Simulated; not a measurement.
# CuCl2Ca2O2, PBE +U: a self-consistent calculation at fixed positions

Program: an electronic-structure code (development build), plane waves with its own PAW datasets. The cell is strained, with displaced atoms. It was generated, and needn't be a real material.

## Input

Lengths are in Å, energies in eV and positions fractional. Keys for the starting density, mixing and convergence are left out.

```yaml
crystal:
  lattice:
    - [3.2e-05, 3.812434, 0.002201]
    - [3.827809, 3.2e-05, -0.002392]
    - [1.918568, 1.901957, -7.411431]
  atoms:
    - { symbol: Cu, position: [0.539855, 0.46086, 0.999485], spin: 1.0 }
    - { symbol: Cl, position: [0.324131, 0.314662, 0.363877] }
    - { symbol: Cl, position: [0.707736, 0.702938, 0.613687] }
    - { symbol: Ca, position: [0.09232, 0.107734, 0.792542] }
    - { symbol: Ca, position: [0.908267, 0.914725, 0.202769] }
    - { symbol: O, position: [0.515515, 0.001606, 0.992041] }
    - { symbol: O, position: [0.985425, 0.494555, 6.2e-05] }
kpoints:
  mp_grid: { grid: [5, 5, 3], shift: [0.0, 0.5, 0.5] }
magnetization:
  spin_polarized: true
scf:
  occupations: { method: gaussian, width: 0.0131 }
hamiltonian:
  pseudopotentials: { kind: paw }
  xc: pbe
  hubbard:
    projectors: all-electron-ortho-atomic
    sites: [{ species: Cu, l: d, u_eff: 3.67 }]
basis:
  ecutwfc: 420
```

## Result

- Free energy: -13560.3696 eV per cell, -1937.1957 eV per atom (its zero depends on the PAW datasets)
- Energy extrapolated to zero smearing: -13560.3695 eV per cell
- Valence electrons: 65
- k-points at the start of the run: 38
- Spin: collinear
- Total spin moment of the cell: about 0.0 μB

Electrons near each atom are the smooth valence density's integral over a sphere (radii in Å: Cu 1.40, Cl 1.28, Ca 1.40, O 0.95). The spheres may overlap, only waves up to 11 Å⁻¹ are summed, and the values aren't ionic charges. The spin moments are the program's own, from other spheres that don't overlap.

| Atom | Electrons | Spin moment, μB |
|---|---|---|
| Cu 1 | 19.88 | 0.03 |
| Cl 2 | 6.27 | 0.00 |
| Cl 3 | 6.26 | 0.00 |
| Ca 4 | 8.51 | 0.00 |
| Ca 5 | 8.52 | 0.00 |
| O 6 | 5.74 | 0.00 |
| O 7 | 5.78 | 0.01 |

Eigenvalues of the Hubbard occupation matrices (spin up; spin down):

- Cu 1 3d: 0.79 0.97 0.99 1.00 1.00; 0.76 0.97 0.99 1.00 1.00

Long-wave Fourier components of the smooth valence density, as its integral over the cell times exp(-iG·r), in electrons:

| h k l | d, Å | Re | Im |
|---|---|---|---|
| 0 0 1 | 7.411 | 25.6 | -0.21 |
| 0 1 1 | 3.707 | -8.87 | -4.48 |
| 0 0 2 | 3.706 | 14.7 | 0.27 |
| 0 1 0 | 3.705 | -7.58 | -4.64 |
| 1 0 0 | 3.693 | -7.43 | 5.16 |
| 1 0 1 | 3.691 | -8.98 | 4.77 |
| 0 1 2 | 3.028 | -11.7 | -2.61 |
| 0 1 -1 | 3.024 | -11.2 | -4.45 |
| 1 0 -1 | 3.020 | -10.8 | 3.67 |
| 1 0 2 | 3.017 | -12.1 | 4.05 |
| 1 1 1 | 2.701 | 21.6 | -1.39 |
| 1 -1 0 | 2.701 | 20.0 | -6.02 |
| 1 -1 -1 | 2.539 | 3.08 | -5.50 |
| 1 1 2 | 2.538 | 3.66 | -0.47 |

This state isn't known to be the ground state.
